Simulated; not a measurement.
# K3Se3As, PBE: a self-consistent calculation at fixed positions

Program: an electronic-structure code (development build), plane waves with its own PAW datasets. The cell is a known structure type with other elements put in, then strained and with its atoms displaced. It was generated, and needn't be a real material.

## Input

Lengths are in Å, energies in eV and positions fractional. Keys for the starting density, mixing and convergence are left out.

```yaml
crystal:
  lattice:
    - [5.163793, 2.99642, 2.537255]
    - [-5.07239, 2.931351, 2.424902]
    - [-0.01065, -5.823729, 2.355705]
  atoms:
    - { symbol: K, position: [0.205573, 0.240085, 0.605054] }
    - { symbol: K, position: [0.591612, 0.220372, 0.220193] }
    - { symbol: K, position: [0.203471, 0.59505, 0.210311] }
    - { symbol: Se, position: [0.647875, 0.632269, 0.043245] }
    - { symbol: Se, position: [0.042023, 0.655599, 0.673271] }
    - { symbol: Se, position: [0.651715, 0.016559, 0.668955] }
    - { symbol: As, position: [0.741675, 0.749386, 0.751616] }
kpoints:
  mp_grid: { grid: [3, 3, 3], shift: [0.5, 0.5, 0.0] }
magnetization:
  spin_polarized: false
scf:
  occupations: { method: fermi_dirac }
  lower_state_search: "off"
hamiltonian:
  pseudopotentials: { kind: paw }
  xc: pbe
basis:
  ecutwfc: 420
```

## Result

- Free energy: -25879.8106 eV per cell, -3697.1158 eV per atom (its zero depends on the PAW datasets)
- Energy extrapolated to zero smearing: -25879.7374 eV per cell
- Valence electrons: 90
- k-points at the start of the run: 14
- Spin: not polarised

Electrons near each atom are the smooth valence density's integral over a sphere (radii in Å: K 1.40, Se 1.40, As 1.40). The spheres may overlap, only waves up to 11 Å⁻¹ are summed, and the values aren't ionic charges.

| Atom | Electrons |
|---|---|
| K 1 | 7.86 |
| K 2 | 7.86 |
| K 3 | 7.84 |
| Se 4 | 15.05 |
| Se 5 | 15.05 |
| Se 6 | 15.28 |
| As 7 | 14.50 |

Long-wave Fourier components of the smooth valence density, as its integral over the cell times exp(-iG·r), in electrons:

| h k l | d, Å | Re | Im |
|---|---|---|---|
| 1 0 0 | 5.743 | -5.83 | 22.6 |
| 0 1 0 | 5.612 | -7.83 | 23.8 |
| 0 0 1 | 5.544 | -2.32 | 24.7 |
| 1 -1 0 | 5.117 | 3.29 | 1.41 |
| 1 0 -1 | 5.110 | 2.40 | -0.08 |
| 0 1 -1 | 5.056 | 3.74 | -1.66 |
| 1 1 -1 | 3.813 | 18.0 | 8.56 |
| 1 -1 1 | 3.777 | 10.5 | 1.80 |
| 1 -1 -1 | 3.744 | 16.8 | -7.44 |
| 1 1 0 | 3.411 | -23.8 | 17.8 |
| 1 0 1 | 3.382 | -23.0 | 18.7 |
| 0 1 1 | 3.343 | -26.0 | 18.6 |
| 2 0 -1 | 3.090 | -9.68 | 2.56 |
| 2 -1 0 | 3.082 | -9.99 | 5.35 |

This state isn't known to be the ground state.
